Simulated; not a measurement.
# Nd2Sb4Cu2, PBE +U: a self-consistent calculation at fixed positions

Program: an electronic-structure code (development build), plane waves with its own PAW datasets. The cell is disordered. It was generated, and needn't be a real material.

## Input

Lengths are in Å, energies in eV and positions fractional. Keys for the starting density, mixing and convergence are left out.

```yaml
crystal:
  lattice:
    - [5.542161, -0.790753, 0.07768]
    - [-0.878948, 5.969595, 1.067534]
    - [0.011958, 0.388774, 6.345704]
  atoms:
    - { symbol: Nd, position: [0.057462, 0.744276, 0.176978] }
    - { symbol: Nd, position: [0.56353, 0.483859, 0.581135] }
    - { symbol: Sb, position: [0.815017, 0.233332, 0.057968] }
    - { symbol: Sb, position: [0.510613, 0.01546, 0.438055] }
    - { symbol: Sb, position: [0.970389, 0.210059, 0.603233] }
    - { symbol: Sb, position: [0.108549, 0.631866, 0.725247] }
    - { symbol: Cu, position: [0.314706, 0.279386, 0.049708] }
    - { symbol: Cu, position: [0.595681, 0.872943, 0.870648] }
kpoints:
  mp_grid: { grid: [4, 3, 3], shift: [0.5, 0.5, 0.5] }
magnetization:
  spin_polarized: false
scf:
  occupations: { method: fermi_dirac }
hamiltonian:
  pseudopotentials: { kind: paw }
  xc: pbe
  hubbard:
    projectors: all-electron-ortho-atomic
    sites:
      - { species: Cu, l: d, u: 2.09, j: 0.74 }
      - { species: Nd, l: f, u: 2.91, j: 0.69 }
basis:
  ecutwfc: 420
```

## Result

- Free energy: -53843.6338 eV per cell, -6730.4542 eV per atom (its zero depends on the PAW datasets)
- Energy extrapolated to zero smearing: -53843.2731 eV per cell
- Valence electrons: 126
- k-points at the start of the run: 18
- Spin: not polarised

Electrons near each atom are the smooth valence density's integral over a sphere (radii in Å: Nd 1.40, Sb 1.40, Cu 1.40). The spheres may overlap, only waves up to 11 Å⁻¹ are summed, and the values aren't ionic charges.

| Atom | Electrons |
|---|---|
| Nd 1 | 11.54 |
| Nd 2 | 11.63 |
| Sb 3 | 13.17 |
| Sb 4 | 13.24 |
| Sb 5 | 13.17 |
| Sb 6 | 13.26 |
| Cu 7 | 18.28 |
| Cu 8 | 18.34 |

Eigenvalues of the Hubbard occupation matrices (for one spin):

- Nd 1 4f: 0.01 0.01 0.01 0.01 0.56 0.59 0.61
- Nd 2 4f: 0.01 0.01 0.01 0.01 0.55 0.58 0.61
- Cu 7 3d: 0.97 0.98 0.98 0.98 0.99
- Cu 8 3d: 0.96 0.98 0.98 0.99 0.99

Long-wave Fourier components of the smooth valence density, as its integral over the cell times exp(-iG·r), in electrons:

| h k l | d, Å | Re | Im |
|---|---|---|---|
| 0 0 1 | 6.164 | 11.9 | 14.0 |
| 0 1 0 | 5.708 | 6.20 | -11.6 |
| 1 0 0 | 5.364 | -6.72 | 0.89 |
| 0 1 1 | 4.817 | -8.06 | -10.4 |
| 1 -1 0 | 4.627 | -14.3 | 14.5 |
| 1 0 1 | 4.209 | -6.42 | -5.98 |
| 1 -1 -1 | 3.960 | 28.2 | 7.31 |
| 1 0 -1 | 3.901 | 5.75 | -2.41 |
| 0 1 -1 | 3.755 | 13.2 | 0.16 |
| 1 -1 1 | 3.486 | -12.1 | 1.55 |
| 1 1 0 | 3.447 | -15.0 | 10.1 |
| 1 1 1 | 3.298 | -5.86 | 8.83 |
| 0 0 2 | 3.082 | 17.8 | -16.3 |
| 0 1 2 | 3.041 | -18.6 | -9.48 |

This state isn't known to be the ground state.
